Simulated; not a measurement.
# O3VSm, PBE +U with spin-orbit coupling: a self-consistent calculation at fixed positions

Program: an electronic-structure code (development build), plane waves with its own PAW datasets. The cell is strained, with displaced atoms. It was generated, and needn't be a real material.

## Input

Lengths are in Å, energies in eV and positions fractional. Keys for the starting density, mixing and convergence are left out.

```yaml
crystal:
  lattice:
    - [3.728415, 0.092192, -0.046418]
    - [0.092192, 3.889374, -0.031593]
    - [-0.046418, -0.031593, 3.854811]
  atoms:
    - { symbol: O, position: [0.500464, 0.506661, 0.992308] }
    - { symbol: O, position: [0.002184, 0.504128, 0.487026] }
    - { symbol: O, position: [0.490845, 0.994643, 0.506276] }
    - { symbol: V, position: [0.501169, 0.499283, 0.493197], spin: 2, spin_axis: [0.99962, 0.02472, -0.01245] }
    - { symbol: Sm, position: [0.022915, 0.999381, 0.991418], spin: 5, spin_axis: [0.99962, 0.02472, -0.01245] }
kpoints:
  mp_grid: { grid: [5, 5, 5], shift: [0.0, 0.0, 0.5] }
magnetization:
  noncollinear: true
  spin_orbit: true
scf:
  occupations: { method: fermi_dirac }
hamiltonian:
  pseudopotentials: { kind: paw_fr }
  xc: pbe
  hubbard:
    projectors: all-electron-ortho-atomic
    sites:
      - { species: Sm, l: f, u_eff: 4.02 }
      - { species: V, l: d, u_eff: 6.14 }
basis:
  ecutwfc: 420
```

## Result

- Free energy: -12868.6224 eV per cell, -2573.7245 eV per atom (its zero depends on the PAW datasets)
- Energy extrapolated to zero smearing: -12868.5877 eV per cell
- Valence electrons: 47
- k-points at the start of the run: 125
- Spin: spinor wavefunctions
- Total spin moment of the cell: about (4.6, 4.5, -2.6) μB

Electrons near each atom are the smooth valence density's integral over a sphere (radii in Å: O 0.95, V 1.40, Sm 1.40). The spheres may overlap, only waves up to 11 Å⁻¹ are summed, and the values aren't ionic charges. The spin moments are the program's own, under a smooth weight round each atom that overlaps its neighbours', so an atom can show some of a neighbour's spin and they needn't add up to the total.

| Atom | Electrons | Spin moment (x, y, z), μB |
|---|---|---|
| O 1 | 5.80 | 0.12, 0.12, -0.06 |
| O 2 | 5.83 | 0.10, 0.10, -0.05 |
| O 3 | 5.79 | 0.14, 0.14, -0.07 |
| V 4 | 13.66 | 1.01, 1.00, -0.52 |
| Sm 5 | 13.56 | 3.25, 3.25, -1.91 |

Eigenvalues of the Hubbard occupation matrices (spin and orbital together):

- V 4 3d: 0.08 0.09 0.10 0.13 0.22 0.24 0.25 0.28 0.85 0.98
- Sm 5 4f: 0.00 0.00 0.00 0.00 0.01 0.01 0.01 0.03 0.30 1.00 1.00 1.00 1.00 1.00

Long-wave Fourier components of the smooth valence density, as the integral over the cell of the density times exp(-iG·r), in electrons:

| h k l | d, Å | Re | Im |
|---|---|---|---|
| 0 1 0 | 3.886 | -4.05 | 0.52 |
| 0 0 1 | 3.854 | -4.08 | 0.20 |
| 1 0 0 | 3.724 | -4.25 | -1.78 |
| 0 1 -1 | 2.757 | 11.4 | -1.09 |
| 1 1 0 | 2.756 | 11.4 | -1.55 |
| 0 1 1 | 2.715 | 11.1 | 1.05 |
| 1 0 -1 | 2.711 | 11.1 | -0.89 |
| 1 0 1 | 2.647 | 10.9 | -0.82 |
| 1 -1 0 | 2.626 | 10.7 | -1.19 |
| 1 1 -1 | 2.273 | 10.3 | -1.20 |
| 1 1 1 | 2.212 | 10.1 | -0.43 |
| 1 -1 -1 | 2.177 | 9.78 | -0.89 |
| 1 -1 1 | 2.164 | 9.73 | -0.17 |
| 0 2 0 | 1.943 | 19.1 | -0.11 |

This state isn't known to be the ground state. An open f shell has many self-consistent states, and a run often ends in a higher one.
